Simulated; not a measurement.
# Na2V2F4O4, PBE: a self-consistent calculation at fixed positions

Program: an electronic-structure code (development build), plane waves with its own PAW datasets. The cell matches entry 1000373 of the Crystallography Open Database, at 1.000 times its volume per atom.

## Input

Lengths are in Å, energies in eV and positions fractional. Keys for the starting density, mixing and convergence are left out.

```yaml
crystal:
  lattice:
    - [6.399, 0.0, 0.0]
    - [0.0, 3.59, 0.0]
    - [-2.50369, 0.0, 6.772]
  atoms:
    - { symbol: Na, position: [0.6349, 0.7429, 0.2086] }
    - { symbol: Na, position: [0.3651, 0.2429, 0.7914] }
    - { symbol: V, position: [0.1387, 0.25, 0.2157] }
    - { symbol: V, position: [0.8613, 0.75, 0.7843] }
    - { symbol: F, position: [0.6214, 0.7366, 0.8816] }
    - { symbol: F, position: [0.3786, 0.2366, 0.1184] }
    - { symbol: F, position: [0.1391, 0.7272, 0.7577] }
    - { symbol: F, position: [0.8609, 0.2272, 0.2423] }
    - { symbol: O, position: [0.9052, 0.2321, 0.8573] }
    - { symbol: O, position: [0.0948, 0.7321, 0.1427] }
    - { symbol: O, position: [0.7135, 0.7521, 0.5572] }
    - { symbol: O, position: [0.2865, 0.2521, 0.4428] }
kpoints:
  mp_grid: { grid: [3, 5, 3], shift: [0.0, 0.0, 0.0] }
magnetization:
  spin_polarized: false
scf:
  occupations: { method: fermi_dirac, width: 0.03 }
  lower_state_search: "off"
hamiltonian:
  pseudopotentials: { kind: paw }
  xc: pbe
basis:
  ecutwfc: 420
```

## Result

- Free energy: -14311.0977 eV per cell, -1192.5915 eV per atom (its zero depends on the PAW datasets)
- Energy extrapolated to zero smearing: -14311.0977 eV per cell
- Valence electrons: 96
- k-points at the start of the run: 15
- Spin: not polarised

Electrons near each atom are the smooth valence density's integral over a sphere (radii in Å: Na 1.40, V 1.40, F 0.96, O 0.95). The spheres may overlap, only waves up to 11 Å⁻¹ are summed, and the values aren't ionic charges.

| Atom | Electrons |
|---|---|
| Na 1 | 8.37 |
| Na 2 | 8.37 |
| V 3 | 14.35 |
| V 4 | 14.35 |
| F 5 | 6.73 |
| F 6 | 6.73 |
| F 7 | 6.73 |
| F 8 | 6.73 |
| O 9 | 5.71 |
| O 10 | 5.71 |
| O 11 | 5.71 |
| O 12 | 5.71 |

Long-wave Fourier components of the smooth valence density, as its integral over the cell times exp(-iG·r), in electrons:

| h k l | d, Å | Re | Im |
|---|---|---|---|
| 0 0 1 | 6.772 | 16.1 | 0.00 |
| 1 0 0 | 6.002 | 9.37 | 0.00 |
| 1 0 -1 | 5.547 | 11.3 | 0.00 |
| 1 0 1 | 3.874 | -6.48 | 0.00 |
| 1 0 -2 | 3.517 | -7.30 | 0.00 |
| 0 0 2 | 3.386 | -33.6 | 0.00 |
| 2 0 -1 | 3.183 | 25.0 | 0.00 |
| 0 1 1 | 3.172 | -18.1 | -0.78 |
| 0 1 -1 | 3.172 | 18.1 | 0.78 |
| 1 1 0 | 3.081 | -25.6 | 0.85 |
| 1 -1 0 | 3.081 | 25.6 | 0.85 |
| 1 1 -1 | 3.014 | 14.7 | -0.01 |
| 1 -1 -1 | 3.014 | -14.7 | -0.01 |
| 2 0 0 | 3.001 | -10.6 | 0.00 |

This state isn't known to be the ground state.
